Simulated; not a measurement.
# Si4Mo2, PBE: a self-consistent calculation at fixed positions

Program: an electronic-structure code (development build), plane waves with its own PAW datasets. The cell is a known structure type with other elements put in, then strained and with its atoms displaced. It was generated, and needn't be a real material.

## Input

Lengths are in Å, energies in eV and positions fractional. Keys for the starting density, mixing and convergence are left out.

```yaml
crystal:
  lattice:
    - [0.099601, 3.055527, -0.019574]
    - [3.838442, -1.394144, -0.029382]
    - [-0.428787, 1.549458, -6.222373]
  atoms:
    - { symbol: Si, position: [0.128846, 0.260762, 0.978371] }
    - { symbol: Si, position: [0.876435, 0.749463, 0.025798] }
    - { symbol: Si, position: [0.595562, 0.784922, 0.602227] }
    - { symbol: Si, position: [0.408835, 0.19877, 0.40207] }
    - { symbol: Mo, position: [0.842748, 0.388506, 0.708614] }
    - { symbol: Mo, position: [0.165167, 0.612185, 0.288898] }
kpoints:
  mp_grid: { grid: [6, 5, 3], shift: [0.5, 0.0, 0.5] }
magnetization:
  spin_polarized: false
scf:
  occupations: { method: fermi_dirac }
  lower_state_search: "off"
hamiltonian:
  pseudopotentials: { kind: paw }
  xc: pbe
basis:
  ecutwfc: 420
```

## Result

- Free energy: -12451.0171 eV per cell, -2075.1695 eV per atom (its zero depends on the PAW datasets)
- Energy extrapolated to zero smearing: -12450.9601 eV per cell
- Valence electrons: 44
- k-points at the start of the run: 45
- Spin: not polarised

Electrons near each atom are the smooth valence density's integral over a sphere (radii in Å: Si 1.40, Mo 1.40). The spheres may overlap, only waves up to 11 Å⁻¹ are summed, and the values aren't ionic charges.

| Atom | Electrons |
|---|---|
| Si 1 | 4.53 |
| Si 2 | 4.52 |
| Si 3 | 4.36 |
| Si 4 | 4.29 |
| Mo 5 | 13.76 |
| Mo 6 | 13.76 |

Long-wave Fourier components of the smooth valence density, as its integral over the cell times exp(-iG·r), in electrons:

| h k l | d, Å | Re | Im |
|---|---|---|---|
| 0 0 1 | 6.217 | -4.91 | -0.06 |
| 0 1 0 | 3.873 | -14.1 | 0.10 |
| 0 1 -1 | 3.391 | -7.17 | 0.16 |
| 0 1 1 | 3.192 | 11.9 | -0.02 |
| 0 0 2 | 3.108 | -11.1 | -0.33 |
| 1 0 0 | 2.838 | 7.63 | -0.20 |
| 1 0 1 | 2.821 | -11.8 | 0.17 |
| 1 -1 1 | 2.728 | 7.12 | 0.01 |
| 1 -1 0 | 2.688 | -11.6 | 0.28 |
| 0 1 -2 | 2.508 | 11.0 | -0.32 |
| 1 0 -1 | 2.395 | 9.66 | -0.28 |
| 1 0 2 | 2.364 | 0.41 | -0.04 |
| 0 1 2 | 2.348 | 5.14 | 0.07 |
| 1 -1 2 | 2.344 | 8.94 | -0.13 |

This state isn't known to be the ground state.
